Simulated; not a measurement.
# MgAl15N16, r2SCAN: a self-consistent calculation at fixed positions

Program: an electronic-structure code (development build), plane waves with its own PAW datasets. The cell is a crystal's, with a point defect. It was generated, and needn't be a real material.

## Input

Lengths are in Å, energies in eV and positions fractional. Keys for the starting density, mixing and convergence are left out.

```yaml
crystal:
  lattice:
    - [-4.36700951, 4.36700951, 4.36700951]
    - [4.36700951, -4.36700951, 4.36700951]
    - [4.36700951, 4.36700951, -4.36700951]
  atoms:
    - { symbol: Mg, position: [0.0, 0.0, 0.0] }
    - { symbol: Al, position: [0.0, 0.25, 0.75] }
    - { symbol: Al, position: [0.0, 0.5, 0.5] }
    - { symbol: Al, position: [0.0, 0.75, 0.25] }
    - { symbol: Al, position: [0.25, 0.0, 0.75] }
    - { symbol: Al, position: [0.25, 0.25, 0.5] }
    - { symbol: Al, position: [0.25, 0.5, 0.25] }
    - { symbol: Al, position: [0.25, 0.75, 0.0] }
    - { symbol: Al, position: [0.5, 0.0, 0.5] }
    - { symbol: Al, position: [0.5, 0.25, 0.25] }
    - { symbol: Al, position: [0.5, 0.5, 0.0] }
    - { symbol: Al, position: [0.5, 0.75, 0.75] }
    - { symbol: Al, position: [0.75, 0.0, 0.25] }
    - { symbol: Al, position: [0.75, 0.25, 0.0] }
    - { symbol: Al, position: [0.75, 0.5, 0.75] }
    - { symbol: Al, position: [0.75, 0.75, 0.5] }
    - { symbol: "N", position: [0.261685197, 0.261685197, 0.261685197], spin: 0.05 }
    - { symbol: "N", position: [0.25, 0.5, 0.0] }
    - { symbol: "N", position: [0.25, 0.75, 0.75] }
    - { symbol: "N", position: [0.25, 0.0, 0.5] }
    - { symbol: "N", position: [0.5, 0.25, 0.0] }
    - { symbol: "N", position: [0.5, 0.5, 0.75] }
    - { symbol: "N", position: [0.5, 0.75, 0.5] }
    - { symbol: "N", position: [0.5, 0.0, 0.25] }
    - { symbol: "N", position: [0.75, 0.25, 0.75] }
    - { symbol: "N", position: [0.75, 0.5, 0.5] }
    - { symbol: "N", position: [0.75, 0.75, 0.25] }
    - { symbol: "N", position: [0.738314803, 0.0, 0.0], spin: -0.05 }
    - { symbol: "N", position: [0.0, 0.25, 0.5] }
    - { symbol: "N", position: [0.0, 0.5, 0.25] }
    - { symbol: "N", position: [0.0, 0.738314803, 0.0], spin: 0.05 }
    - { symbol: "N", position: [0.0, 0.0, 0.738314803], spin: 0.05 }
kpoints:
  mp_grid: { grid: [3, 3, 3], shift: [0.0, 0.0, 0.0] }
magnetization:
  spin_polarized: true
scf:
  occupations: { method: fermi_dirac, width: 0.0241 }
  lower_state_search: "off"
hamiltonian:
  pseudopotentials: { kind: paw }
  xc: r2scan
basis:
  ecutwfc: 500
```

## Result

- Free energy: -16237.1503 eV per cell, -507.4109 eV per atom (its zero depends on the PAW datasets)
- Valence electrons: 135
- Spin: collinear, with every site's spin moment under 0.01 μB

Electrons near each atom are the smooth valence density's integral over a sphere (radii in Å: Mg 1.40, Al 1.40, N 1.02). The spheres may overlap, only waves up to 11 Å⁻¹ are summed, and the values aren't ionic charges.

| Atom | Electrons |
|---|---|
| Mg 1 | 10.09 |
| Al 2 | 3.50 |
| Al 3 | 3.46 |
| Al 4 | 3.50 |
| Al 5 | 3.50 |
| Al 6 | 3.50 |
| Al 7 | 3.50 |
| Al 8 | 3.50 |
| Al 9 | 3.46 |
| Al 10 | 3.50 |
| Al 11 | 3.46 |
| Al 12 | 3.50 |
| Al 13 | 3.50 |
| Al 14 | 3.50 |
| Al 15 | 3.50 |
| Al 16 | 3.50 |
| N 17 | 5.17 |
| N 18 | 5.21 |
| N 19 | 5.21 |
| N 20 | 5.21 |
| N 21 | 5.21 |
| N 22 | 5.21 |
| N 23 | 5.21 |
| N 24 | 5.21 |
| N 25 | 5.21 |
| N 26 | 5.21 |
| N 27 | 5.21 |
| N 28 | 5.17 |
| N 29 | 5.21 |
| N 30 | 5.21 |
| N 31 | 5.17 |
| N 32 | 5.17 |

Long-wave Fourier components of the smooth valence density, as its integral over the cell times exp(-iG·r), in electrons:

| h k l | d, Å | Re | Im |
|---|---|---|---|
| 0 0 1 | 6.176 | 6.32 | 0.00 |
| 0 1 0 | 6.176 | 6.32 | 0.00 |
| 0 1 -1 | 6.176 | 6.32 | 0.00 |
| 1 0 0 | 6.176 | 6.32 | 0.00 |
| 1 0 -1 | 6.176 | 6.32 | 0.00 |
| 1 -1 0 | 6.176 | 6.32 | 0.00 |
| 1 1 -1 | 4.367 | 5.61 | 0.00 |
| 1 -1 1 | 4.367 | 5.61 | 0.00 |
| 1 -1 -1 | 4.367 | 5.61 | 0.00 |
| 0 1 1 | 3.566 | 6.27 | 0.62 |
| 0 1 -2 | 3.566 | 6.27 | 0.62 |
| 0 2 -1 | 3.566 | 6.27 | -0.62 |
| 1 0 1 | 3.566 | 6.27 | 0.62 |
| 1 0 -2 | 3.566 | 6.27 | 0.62 |

This state isn't known to be the ground state.
